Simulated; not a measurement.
# NAl2Se4, r2SCAN: a self-consistent calculation at fixed positions

Program: an electronic-structure code (development build), plane waves with its own PAW datasets. The cell is disordered. It was generated, and needn't be a real material.

## Input

Lengths are in Å, energies in eV and positions fractional. Keys for the starting density, mixing and convergence are left out.

```yaml
crystal:
  lattice:
    - [5.518642, 0.182247, -0.453639]
    - [0.290316, 4.33336, -0.517581]
    - [0.52779, -0.004906, 6.683291]
  atoms:
    - { symbol: "N", position: [0.450254, 0.900367, 0.833561] }
    - { symbol: Al, position: [0.851349, 0.50681, 0.006136] }
    - { symbol: Se, position: [0.888377, 0.9506, 0.710209] }
    - { symbol: Se, position: [0.250026, 0.396309, 0.684933] }
    - { symbol: Se, position: [0.699946, 0.433611, 0.456399] }
    - { symbol: Se, position: [0.365506, 0.363822, 0.113806] }
    - { symbol: Al, position: [0.082367, 0.937739, 0.300374] }
kpoints:
  mp_grid: { grid: [3, 4, 3], shift: [0.5, 0.0, 0.0] }
magnetization:
  spin_polarized: false
scf:
  occupations: { method: fermi_dirac }
  lower_state_search: "off"
hamiltonian:
  pseudopotentials: { kind: paw }
  xc: r2scan
basis:
  ecutwfc: 500
```

## Result

- Free energy: -23371.3807 eV per cell, -3338.7687 eV per atom (its zero depends on the PAW datasets)
- Energy extrapolated to zero smearing: -23371.3083 eV per cell
- Valence electrons: 75
- k-points at the start of the run: 19
- Spin: not polarised

Electrons near each atom are the smooth valence density's integral over a sphere (radii in Å: N 1.02, Al 1.40, Se 1.40). The spheres may overlap, only waves up to 11 Å⁻¹ are summed, and the values aren't ionic charges.

| Atom | Electrons |
|---|---|
| N 1 | 4.23 |
| Al 2 | 1.58 |
| Se 3 | 14.71 |
| Se 4 | 14.63 |
| Se 5 | 14.74 |
| Se 6 | 14.75 |
| Al 7 | 1.56 |

Long-wave Fourier components of the smooth valence density, as its integral over the cell times exp(-iG·r), in electrons:

| h k l | d, Å | Re | Im |
|---|---|---|---|
| 0 0 1 | 6.660 | -8.71 | 15.9 |
| 1 0 0 | 5.507 | -4.70 | -2.92 |
| 0 1 0 | 4.320 | -15.1 | -16.0 |
| 1 0 1 | 4.264 | -5.22 | -3.77 |
| 1 0 -1 | 4.225 | -7.96 | -27.5 |
| 0 1 -1 | 3.829 | 12.1 | -11.8 |
| 1 1 0 | 3.594 | 3.59 | 19.0 |
| 0 1 1 | 3.450 | 0.44 | 13.2 |
| 0 0 2 | 3.330 | -8.14 | -15.9 |
| 1 1 -1 | 3.287 | 1.40 | 12.8 |
| 1 -1 0 | 3.233 | 24.1 | 2.18 |
| 1 1 1 | 3.052 | -18.0 | 5.13 |
| 1 -1 1 | 3.017 | -13.9 | 12.1 |
| 1 0 2 | 2.861 | -25.9 | 8.45 |

This state isn't known to be the ground state.
